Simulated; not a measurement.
# Na4Hg4, PBE: a self-consistent calculation at fixed positions

Program: an electronic-structure code (development build), plane waves with its own PAW datasets. The cell is disordered. It was generated, and needn't be a real material.

## Input

Lengths are in Å, energies in eV and positions fractional. Keys for the starting density, mixing and convergence are left out.

```yaml
crystal:
  lattice:
    - [5.544424, 0.441128, -1.003967]
    - [-0.379052, 6.350514, 0.756318]
    - [-0.119842, 0.193928, 6.431022]
  atoms:
    - { symbol: Na, position: [0.227636, 0.296108, 0.658301] }
    - { symbol: Na, position: [0.067822, 0.824536, 0.530075] }
    - { symbol: Hg, position: [0.013368, 0.686196, 0.039347] }
    - { symbol: Hg, position: [0.730714, 0.488645, 0.695245] }
    - { symbol: Hg, position: [0.477522, 0.510623, 0.037614] }
    - { symbol: Hg, position: [0.578957, 0.91355, 0.822913] }
    - { symbol: Na, position: [0.531594, 0.089835, 0.345481] }
    - { symbol: Na, position: [0.972383, 0.160534, 0.076243] }
kpoints:
  mp_grid: { grid: [3, 3, 3], shift: [0.0, 0.0, 0.5] }
magnetization:
  spin_polarized: false
scf:
  occupations: { method: fermi_dirac, width: 0.1262 }
  lower_state_search: "off"
hamiltonian:
  pseudopotentials: { kind: paw }
  xc: pbe
basis:
  ecutwfc: 420
```

## Result

- Free energy: -61200.0490 eV per cell, -7650.0061 eV per atom (its zero depends on the PAW datasets)
- Energy extrapolated to zero smearing: -61199.9767 eV per cell
- Valence electrons: 116
- k-points at the start of the run: 14
- Spin: not polarised

Electrons near each atom are the smooth valence density's integral over a sphere (radii in Å: Na 1.40, Hg 1.40). The spheres may overlap, only waves up to 11 Å⁻¹ are summed, and the values aren't ionic charges.

| Atom | Electrons |
|---|---|
| Na 1 | 8.29 |
| Na 2 | 8.27 |
| Hg 3 | 18.59 |
| Hg 4 | 18.58 |
| Hg 5 | 18.59 |
| Hg 6 | 18.59 |
| Na 7 | 8.26 |
| Na 8 | 8.29 |

Long-wave Fourier components of the smooth valence density, as its integral over the cell times exp(-iG·r), in electrons:

| h k l | d, Å | Re | Im |
|---|---|---|---|
| 0 1 0 | 6.333 | -14.7 | 13.7 |
| 0 0 1 | 6.241 | 26.6 | 22.0 |
| 1 0 0 | 5.543 | -8.77 | 13.2 |
| 0 1 1 | 4.825 | -16.6 | 7.94 |
| 1 0 -1 | 4.616 | 12.1 | 11.8 |
| 1 1 0 | 4.230 | -3.79 | 5.39 |
| 0 1 -1 | 4.142 | -8.10 | 18.3 |
| 1 -1 0 | 4.114 | 3.68 | -12.7 |
| 1 -1 -1 | 3.899 | 6.47 | 11.8 |
| 1 0 1 | 3.793 | -14.3 | -6.81 |
| 1 1 -1 | 3.582 | -9.39 | 21.6 |
| 1 1 1 | 3.426 | 24.3 | -8.88 |
| 0 2 0 | 3.166 | 13.1 | -0.70 |
| 0 0 2 | 3.120 | 9.93 | -17.9 |

This state isn't known to be the ground state.
